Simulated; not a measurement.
# O2TeCl2, PBE: a self-consistent calculation at fixed positions

Program: an electronic-structure code (development build), plane waves with its own PAW datasets. The cell is a known structure type with other elements put in, then strained and with its atoms displaced. It was generated, and needn't be a real material.

## Input

Lengths are in Å, energies in eV and positions fractional. Keys for the starting density, mixing and convergence are left out.

```yaml
crystal:
  lattice:
    - [0.063327, 3.898696, 0.005782]
    - [3.906431, 0.063327, -0.001573]
    - [1.987366, 1.971867, -6.087888]
  atoms:
    - { symbol: O, position: [0.269705, 0.736362, 0.52769] }
    - { symbol: O, position: [0.721749, 0.31428, 0.496711] }
    - { symbol: Te, position: [0.052676, 0.09715, 0.979476] }
    - { symbol: Cl, position: [0.334752, 0.379559, 0.331079] }
    - { symbol: Cl, position: [0.669198, 0.707862, 0.691138] }
kpoints:
  mp_grid: { grid: [5, 5, 3], shift: [0.0, 0.5, 0.0] }
magnetization:
  spin_polarized: false
scf:
  occupations: { method: cold, width: 0.0332 }
  lower_state_search: "off"
hamiltonian:
  pseudopotentials: { kind: paw }
  xc: pbe
basis:
  ecutwfc: 420
```

## Result

- Free energy: -10262.1712 eV per cell, -2052.4342 eV per atom (its zero depends on the PAW datasets)
- Energy extrapolated to zero smearing: -10262.1711 eV per cell
- Valence electrons: 42
- k-points at the start of the run: 38
- Spin: not polarised

Electrons near each atom are the smooth valence density's integral over a sphere (radii in Å: O 0.95, Te 1.40, Cl 1.28). The spheres may overlap, only waves up to 11 Å⁻¹ are summed, and the values aren't ionic charges.

| Atom | Electrons |
|---|---|
| O 1 | 5.31 |
| O 2 | 5.31 |
| Te 3 | 13.73 |
| Cl 4 | 5.94 |
| Cl 5 | 5.95 |

Long-wave Fourier components of the smooth valence density, as its integral over the cell times exp(-iG·r), in electrons:

| h k l | d, Å | Re | Im |
|---|---|---|---|
| 0 0 1 | 6.090 | -2.42 | 2.94 |
| 0 1 1 | 3.719 | 6.50 | -3.76 |
| 0 1 0 | 3.717 | 2.37 | -4.68 |
| 1 0 0 | 3.715 | 4.56 | -3.53 |
| 1 0 1 | 3.708 | 8.07 | -1.90 |
| 0 0 2 | 3.045 | 13.2 | 1.72 |
| 1 0 -1 | 2.816 | 14.3 | -3.49 |
| 0 1 2 | 2.816 | 13.3 | -5.27 |
| 0 1 -1 | 2.813 | 15.1 | -7.31 |
| 1 0 2 | 2.807 | 11.9 | -1.17 |
| 1 1 1 | 2.804 | 3.57 | -6.73 |
| 1 -1 0 | 2.715 | 6.39 | 2.45 |
| 1 1 0 | 2.549 | 9.79 | -6.77 |
| 1 1 2 | 2.546 | 11.8 | -6.46 |

This state isn't known to be the ground state.
